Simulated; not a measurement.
# CuCrS2, a composed functional: a self-consistent calculation at fixed positions

Program: an electronic-structure code (development build), plane waves with its own PAW datasets. The cell is strained, with displaced atoms. It was generated, and needn't be a real material.

## Input

Lengths are in Å, energies in eV and positions fractional. Keys for the starting density, mixing and convergence are left out.

```yaml
crystal:
  lattice:
    - [1.754397, 3.032643, 0.001621]
    - [-1.743365, 3.026274, -0.00399]
    - [0.00635, -2.022083, 6.266883]
  atoms:
    - { symbol: Cu, position: [0.173443, 0.095586, 0.435095], spin: 1.0 }
    - { symbol: Cr, position: [0.962488, 0.015578, 0.00458], spin: -3.0 }
    - { symbol: S, position: [0.305137, 0.371383, 0.820715] }
    - { symbol: S, position: [0.737961, 0.788302, 0.176261] }
kpoints:
  mp_grid: { grid: [6, 6, 3], shift: [0, 0, 0] }
magnetization:
  spin_polarized: true
scf:
  occupations: { method: gaussian, width: 0.1322 }
hamiltonian:
  pseudopotentials: { kind: paw }
  xc:
    exchange: pbe
    correlation: pbe
    exx: { coeff: 0.218, omega: 0.31 }
basis:
  ecutwfc: 420
```

## Result

- Free energy: -11807.0577 eV per cell, -2951.7644 eV per atom (its zero depends on the PAW datasets)
- Energy extrapolated to zero smearing: -11807.0577 eV per cell
- Valence electrons: 45
- k-points at the start of the run: 56
- Spin: collinear
- Total spin moment of the cell: about -3.0 μB

Electrons near each atom are the smooth valence density's integral over a sphere (radii in Å: Cu 1.40, Cr 1.40, S 1.32). The spheres may overlap, only waves up to 11 Å⁻¹ are summed, and the values aren't ionic charges. The spin moments are the program's own, from other spheres that don't overlap.

| Atom | Electrons | Spin moment, μB |
|---|---|---|
| Cu 1 | 18.29 | -0.03 |
| Cr 2 | 14.15 | -2.37 |
| S 3 | 5.63 | 0.02 |
| S 4 | 5.75 | 0.01 |

Long-wave Fourier components of the smooth valence density, as the integral over the cell of the density times exp(-iG·r), in electrons:

| h k l | d, Å | Re | Im |
|---|---|---|---|
| 0 0 1 | 6.266 | 0.65 | -7.29 |
| 0 0 2 | 3.133 | 16.3 | 10.2 |
| 1 0 0 | 2.996 | 14.8 | -10.6 |
| 1 1 -1 | 2.991 | 16.6 | 14.1 |
| 0 1 0 | 2.985 | 20.2 | -8.51 |
| 1 0 -1 | 2.885 | 3.00 | 17.4 |
| 1 1 0 | 2.883 | 3.82 | -10.3 |
| 0 1 -1 | 2.882 | -2.77 | 13.9 |
| 1 0 1 | 2.552 | 0.61 | 9.82 |
| 1 1 -2 | 2.547 | -0.01 | -8.39 |
| 0 1 1 | 2.540 | -2.51 | 0.17 |
| 0 1 -2 | 2.360 | 8.17 | -12.1 |
| 1 0 -2 | 2.358 | 1.24 | -9.55 |
| 1 1 1 | 2.358 | 2.08 | 14.8 |

This state isn't known to be the ground state. A hybrid can settle in a wrong state on a partly filled d or f shell, so these values are doubtful.
